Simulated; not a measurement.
# Au4S4Cu4Hg4, r2SCAN: a self-consistent calculation at fixed positions

Program: an electronic-structure code (development build), plane waves with its own PAW datasets. The cell is a known structure type with other elements put in, then strained and with its atoms displaced. It was generated, and needn't be a real material.

## Input

Lengths are in Å, energies in eV and positions fractional. Keys for the starting density, mixing and convergence are left out.

```yaml
crystal:
  lattice:
    - [6.595472, 0.005624, 0.004362]
    - [0.006532, 7.662456, -0.006197]
    - [0.004245, -0.005191, 6.428066]
  atoms:
    - { symbol: Au, position: [0.897073, 0.607834, 0.411774] }
    - { symbol: Au, position: [0.086196, 0.376326, 0.883648] }
    - { symbol: Au, position: [0.592175, 0.120342, 0.895744] }
    - { symbol: Au, position: [0.424759, 0.857949, 0.397315] }
    - { symbol: S, position: [0.10802, 0.852947, 0.889924] }
    - { symbol: S, position: [0.89472, 0.141245, 0.392296] }
    - { symbol: S, position: [0.38241, 0.342363, 0.377794] }
    - { symbol: S, position: [0.614246, 0.644287, 0.877201] }
    - { symbol: Cu, position: [0.092057, 0.38609, 0.299054] }
    - { symbol: Cu, position: [0.902053, 0.622624, 0.800098] }
    - { symbol: Cu, position: [0.41122, 0.86716, 0.796817] }
    - { symbol: Cu, position: [0.577547, 0.133781, 0.297029] }
    - { symbol: Hg, position: [0.023595, 0.966117, 0.198372] }
    - { symbol: Hg, position: [0.974853, 0.036344, 0.682869] }
    - { symbol: Hg, position: [0.488082, 0.458689, 0.679249] }
    - { symbol: Hg, position: [0.531882, 0.542424, 0.18982] }
kpoints:
  mp_grid: { grid: [3, 3, 3], shift: [0.0, 0.0, 0.0] }
magnetization:
  spin_polarized: false
scf:
  occupations: { method: fermi_dirac }
  lower_state_search: "off"
hamiltonian:
  pseudopotentials: { kind: paw }
  xc: r2scan
basis:
  ecutwfc: 500
```

## Result

- Free energy: -138104.8651 eV per cell, -8631.5541 eV per atom (its zero depends on the PAW datasets)
- Energy extrapolated to zero smearing: -138104.8638 eV per cell
- Valence electrons: 256
- k-points at the start of the run: 14
- Spin: not polarised

Electrons near each atom are the smooth valence density's integral over a sphere (radii in Å: Au 1.40, S 1.32, Cu 1.40, Hg 1.40). The spheres may overlap, only waves up to 11 Å⁻¹ are summed, and the values aren't ionic charges.

| Atom | Electrons |
|---|---|
| Au 1 | 17.97 |
| Au 2 | 17.90 |
| Au 3 | 17.90 |
| Au 4 | 17.89 |
| S 5 | 6.02 |
| S 6 | 6.33 |
| S 7 | 6.12 |
| S 8 | 6.29 |
| Cu 9 | 19.13 |
| Cu 10 | 19.25 |
| Cu 11 | 19.02 |
| Cu 12 | 18.98 |
| Hg 13 | 19.13 |
| Hg 14 | 19.14 |
| Hg 15 | 19.05 |
| Hg 16 | 18.98 |

Long-wave Fourier components of the smooth valence density, as its integral over the cell times exp(-iG·r), in electrons:

| h k l | d, Å | Re | Im |
|---|---|---|---|
| 0 1 0 | 7.662 | -4.11 | 0.68 |
| 1 0 0 | 6.596 | -2.30 | 4.74 |
| 0 0 1 | 6.428 | -4.53 | 1.49 |
| 1 1 0 | 5.003 | -8.12 | -5.33 |
| 1 -1 0 | 4.995 | -6.11 | 0.24 |
| 0 1 -1 | 4.929 | 16.9 | -4.32 |
| 0 1 1 | 4.921 | -11.8 | -3.87 |
| 1 0 1 | 4.606 | -2.39 | 1.78 |
| 1 0 -1 | 4.600 | 2.03 | -3.17 |
| 1 1 -1 | 3.948 | -7.11 | 4.70 |
| 1 1 1 | 3.948 | 5.94 | 2.92 |
| 1 -1 1 | 3.948 | 3.38 | 0.11 |
| 1 -1 -1 | 3.940 | -7.85 | 3.24 |
| 0 2 0 | 3.831 | 48.6 | -0.94 |

This state isn't known to be the ground state.
